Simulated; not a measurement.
# Ni3S2, r2SCAN: a self-consistent calculation at fixed positions

Program: an electronic-structure code (development build), plane waves with its own PAW datasets. The cell is disordered. It was generated, and needn't be a real material.

## Input

Lengths are in Å, energies in eV and positions fractional. Keys for the starting density, mixing and convergence are left out.

```yaml
crystal:
  lattice:
    - [5.619675, -0.582029, -0.686764]
    - [-0.406189, 4.243649, -0.225953]
    - [1.115977, 0.043682, 3.059385]
  atoms:
    - { symbol: Ni, position: [0.998402, 0.861952, 0.769046] }
    - { symbol: Ni, position: [0.388494, 0.974359, 0.169523] }
    - { symbol: Ni, position: [0.261523, 0.426501, 0.760387] }
    - { symbol: S, position: [0.671637, 0.669493, 0.37727] }
    - { symbol: S, position: [0.771225, 0.306221, 0.794413] }
kpoints:
  mp_grid: { grid: [4, 4, 6], shift: [0.0, 0.0, 0.0] }
magnetization:
  spin_polarized: false
scf:
  occupations: { method: cold, width: 0.2203 }
  lower_state_search: "off"
hamiltonian:
  pseudopotentials: { kind: paw }
  xc: r2scan
basis:
  ecutwfc: 500
```

## Result

- Free energy: -19344.4143 eV per cell, -3868.8829 eV per atom (its zero depends on the PAW datasets)
- Energy extrapolated to zero smearing: -19344.4313 eV per cell
- Valence electrons: 66
- k-points at the start of the run: 52
- Spin: not polarised

Electrons near each atom are the smooth valence density's integral over a sphere (radii in Å: Ni 1.38, S 1.32). The spheres may overlap, only waves up to 11 Å⁻¹ are summed, and the values aren't ionic charges.

| Atom | Electrons |
|---|---|
| Ni 1 | 17.52 |
| Ni 2 | 17.34 |
| Ni 3 | 17.32 |
| S 4 | 5.35 |
| S 5 | 5.31 |

Long-wave Fourier components of the smooth valence density, as its integral over the cell times exp(-iG·r), in electrons:

| h k l | d, Å | Re | Im |
|---|---|---|---|
| 1 0 0 | 5.458 | 1.13 | -18.2 |
| 0 1 0 | 4.190 | 8.25 | 7.10 |
| 1 -1 0 | 3.654 | 4.57 | -6.81 |
| 0 0 1 | 3.173 | 8.08 | 16.3 |
| 1 1 0 | 3.069 | -4.44 | 9.43 |
| 1 0 1 | 3.042 | 2.37 | 16.9 |
| 2 0 0 | 2.729 | -0.93 | 13.7 |
| 1 -1 1 | 2.624 | -12.4 | 17.3 |
| 0 1 -1 | 2.564 | 6.07 | 14.1 |
| 1 0 -1 | 2.518 | -7.16 | -25.7 |
| 2 -1 0 | 2.500 | 21.6 | -4.80 |
| 0 1 1 | 2.496 | 7.07 | -13.5 |
| 2 0 1 | 2.332 | 8.83 | 4.24 |
| 1 1 1 | 2.326 | -30.0 | 9.58 |

This state isn't known to be the ground state.
